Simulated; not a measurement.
# CaCN2Ir, BLYP: a self-consistent calculation at fixed positions

Program: an electronic-structure code (development build), plane waves with its own PAW datasets. The cell is a crystal's, with a point defect. It was generated, and needn't be a real material.

## Input

Lengths are in Å, energies in eV and positions fractional. Keys for the starting density, mixing and convergence are left out.

```yaml
crystal:
  lattice:
    - [1.570304, -3.864204, -0.002665]
    - [0.076755, 2.273266, -3.532274]
    - [4.005724, 3.839934, -0.134934]
  atoms:
    - { symbol: Ca, position: [0.998193, 0.988173, 0.011443] }
    - { symbol: C, position: [0.50719, 0.490669, 0.506012] }
    - { symbol: "N", position: [0.376722, 0.641528, 0.110204] }
    - { symbol: "N", position: [0.634895, 0.355898, 0.896985] }
    - { symbol: Ir, position: [0.6774, 0.178141, 0.436445] }
kpoints:
  mp_grid: { grid: [5, 5, 4], shift: [0.5, 0.5, 0.0] }
magnetization:
  spin_polarized: false
scf:
  occupations: { method: fermi_dirac }
  lower_state_search: "off"
hamiltonian:
  pseudopotentials: { kind: paw }
  xc: blyp
basis:
  ecutwfc: 420
```

## Result

- Free energy: -14798.4910 eV per cell, -2959.6982 eV per atom (its zero depends on the PAW datasets)
- Energy extrapolated to zero smearing: -14798.4267 eV per cell
- Valence electrons: 41
- k-points at the start of the run: 51
- Spin: not polarised

Electrons near each atom are the smooth valence density's integral over a sphere (radii in Å: Ca 1.40, C 1.06, N 1.02, Ir 1.40). The spheres may overlap, only waves up to 11 Å⁻¹ are summed, and the values aren't ionic charges.

| Atom | Electrons |
|---|---|
| Ca 1 | 8.64 |
| C 2 | 3.43 |
| N 3 | 4.45 |
| N 4 | 4.44 |
| Ir 5 | 15.79 |

Long-wave Fourier components of the smooth valence density, as its integral over the cell times exp(-iG·r), in electrons:

| h k l | d, Å | Re | Im |
|---|---|---|---|
| 0 0 1 | 4.953 | -1.29 | -5.86 |
| 1 0 0 | 3.545 | -6.40 | 10.6 |
| 1 -1 -1 | 3.528 | 9.04 | -3.98 |
| 0 1 0 | 3.508 | 4.00 | -9.92 |
| 0 1 1 | 3.335 | 0.41 | 7.27 |
| 1 -1 0 | 3.231 | -3.38 | -0.72 |
| 1 0 -1 | 3.223 | 8.37 | -10.0 |
| 1 0 1 | 2.632 | 7.54 | -5.68 |
| 1 -1 -2 | 2.614 | -5.07 | 6.45 |
| 0 1 -1 | 2.547 | 0.64 | 9.00 |
| 0 0 2 | 2.477 | 13.4 | 4.79 |
| 0 1 2 | 2.357 | 13.2 | -2.82 |
| 1 -1 1 | 2.278 | 11.8 | 2.41 |
| 1 0 -2 | 2.268 | 7.75 | 7.41 |

This state isn't known to be the ground state.
